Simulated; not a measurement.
# Fe4Ge2F8, a composed functional: a self-consistent calculation at fixed positions

Program: an electronic-structure code (development build), plane waves with its own PAW datasets. The cell is a known structure type with other elements put in, at an estimated volume. It was generated, and needn't be a real material.

## Input

Lengths are in Å, energies in eV and positions fractional. Keys for the starting density, mixing and convergence are left out.

```yaml
crystal:
  lattice:
    - [0.0, 4.44062399, 4.44062399]
    - [4.44062399, 0.0, 4.44062399]
    - [4.44062399, 4.44062399, 0.0]
  atoms:
    - { symbol: Fe, position: [0.625, 0.625, 0.625] }
    - { symbol: Fe, position: [0.125, 0.625, 0.625] }
    - { symbol: Fe, position: [0.625, 0.625, 0.125] }
    - { symbol: Fe, position: [0.625, 0.125, 0.625] }
    - { symbol: Ge, position: [0.0, 0.0, 0.0] }
    - { symbol: Ge, position: [0.25, 0.25, 0.25] }
    - { symbol: F, position: [0.3658, 0.3658, 0.3658] }
    - { symbol: F, position: [0.3474, 0.8842, 0.8842] }
    - { symbol: F, position: [0.3658, 0.3658, 0.9026] }
    - { symbol: F, position: [0.8842, 0.3474, 0.8842] }
    - { symbol: F, position: [0.9026, 0.3658, 0.3658] }
    - { symbol: F, position: [0.8842, 0.8842, 0.8842] }
    - { symbol: F, position: [0.3658, 0.9026, 0.3658] }
    - { symbol: F, position: [0.8842, 0.8842, 0.3474] }
kpoints:
  mp_grid: { grid: [4, 4, 4], shift: [0.0, 0.0, 0.0] }
magnetization:
  spin_polarized: false
scf:
  occupations: { method: gaussian, width: 0.0944 }
  lower_state_search: "off"
hamiltonian:
  pseudopotentials: { kind: paw }
  xc: { exchange: r2scan, correlation: pbe }
basis:
  ecutwfc: 500
```

## Result

- Free energy: -33003.0798 eV per cell, -2357.3628 eV per atom (its zero depends on the PAW datasets)
- Energy extrapolated to zero smearing: -33003.0177 eV per cell
- Valence electrons: 148
- k-points at the start of the run: 8
- Spin: not polarised

Electrons near each atom are the smooth valence density's integral over a sphere (radii in Å: Fe 1.40, Ge 1.40, F 0.96). The spheres may overlap, only waves up to 11 Å⁻¹ are summed, and the values aren't ionic charges.

| Atom | Electrons |
|---|---|
| Fe 1 | 15.14 |
| Fe 2 | 15.14 |
| Fe 3 | 15.14 |
| Fe 4 | 15.14 |
| Ge 5 | 14.56 |
| Ge 6 | 14.56 |
| F 7 | 6.80 |
| F 8 | 6.80 |
| F 9 | 6.80 |
| F 10 | 6.80 |
| F 11 | 6.80 |
| F 12 | 6.80 |
| F 13 | 6.80 |
| F 14 | 6.80 |

Long-wave Fourier components of the smooth valence density, as its integral over the cell times exp(-iG·r), in electrons:

| h k l | d, Å | Re | Im |
|---|---|---|---|
| 0 0 1 | 5.128 | -4.88 | 4.88 |
| 0 1 0 | 5.128 | -4.88 | 4.88 |
| 1 0 0 | 5.128 | -4.88 | 4.88 |
| 1 1 1 | 5.128 | -4.88 | -4.88 |
| 0 1 -1 | 3.140 | 20.2 | 0.00 |
| 1 0 -1 | 3.140 | 20.2 | 0.00 |
| 1 1 2 | 3.140 | 20.2 | 0.00 |
| 1 2 1 | 3.140 | 20.2 | 0.00 |
| 1 -1 0 | 3.140 | 20.2 | 0.00 |
| 2 1 1 | 3.140 | 20.2 | 0.00 |
| 0 1 2 | 2.678 | 25.0 | 25.0 |
| 0 2 1 | 2.678 | 25.0 | 25.0 |
| 1 0 2 | 2.678 | 25.0 | 25.0 |
| 1 1 -1 | 2.678 | 25.0 | -25.0 |

This state isn't known to be the ground state.
